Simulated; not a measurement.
# SrBi, r2SCAN with spin-orbit coupling: a self-consistent calculation at fixed positions

Program: an electronic-structure code (development build), plane waves with its own PAW datasets. The cell is a known structure type with other elements put in, then strained and with its atoms displaced. It was generated, and needn't be a real material.

## Input

Lengths are in Å, energies in eV and positions fractional. Keys for the starting density, mixing and convergence are left out.

```yaml
crystal:
  lattice:
    - [0.029687, 3.505889, 3.491499]
    - [3.399613, 0.101114, 3.420072]
    - [3.263527, 3.298375, 0.237201]
  atoms:
    - { symbol: Sr, position: [0.235602, 0.243508, 0.277346] }
    - { symbol: Bi, position: [0.986661, 0.035584, 0.989238] }
kpoints:
  mp_grid: { grid: [5, 5, 5], shift: [0.5, 0.5, 0.5] }
magnetization:
  noncollinear: true
  spin_orbit: true
scf:
  occupations: { method: fermi_dirac }
hamiltonian:
  pseudopotentials: { kind: paw_fr }
  xc: r2scan
basis:
  ecutwfc: 500
```

## Result

- Free energy: -15927.1839 eV per cell, -7963.5920 eV per atom (its zero depends on the PAW datasets)
- Energy extrapolated to zero smearing: -15927.1317 eV per cell
- Valence electrons: 25
- k-points at the start of the run: 63
- Spin: spinor wavefunctions, with every site's spin moment under 0.01 μB

Electrons near each atom are the smooth valence density's integral over a sphere (radii in Å: Sr 1.40, Bi 1.40). The spheres may overlap, only waves up to 11 Å⁻¹ are summed, and the values aren't ionic charges.

| Atom | Electrons |
|---|---|
| Sr 1 | 8.29 |
| Bi 2 | 13.24 |

Long-wave Fourier components of the smooth valence density, as its integral over the cell times exp(-iG·r), in electrons:

| h k l | d, Å | Re | Im |
|---|---|---|---|
| 1 1 1 | 3.988 | 10.5 | 5.33 |
| 1 0 0 | 3.940 | 10.7 | -5.13 |
| 0 1 0 | 3.832 | 10.0 | -8.11 |
| 0 0 1 | 3.627 | 8.66 | -4.81 |
| 1 0 1 | 3.339 | 3.55 | 1.76 |
| 1 1 0 | 3.323 | 3.57 | -1.91 |
| 0 1 1 | 3.312 | 3.54 | -0.67 |
| 2 1 1 | 2.474 | 9.72 | 0.26 |
| 1 2 1 | 2.409 | 9.11 | -1.71 |
| 1 -1 0 | 2.394 | 9.00 | 1.93 |
| 1 1 2 | 2.311 | 8.67 | -0.64 |
| 1 0 -1 | 2.287 | 8.49 | 0.84 |
| 0 1 -1 | 2.253 | 8.11 | -0.93 |
| 2 2 1 | 2.081 | 4.72 | -3.53 |

This state isn't known to be the ground state.
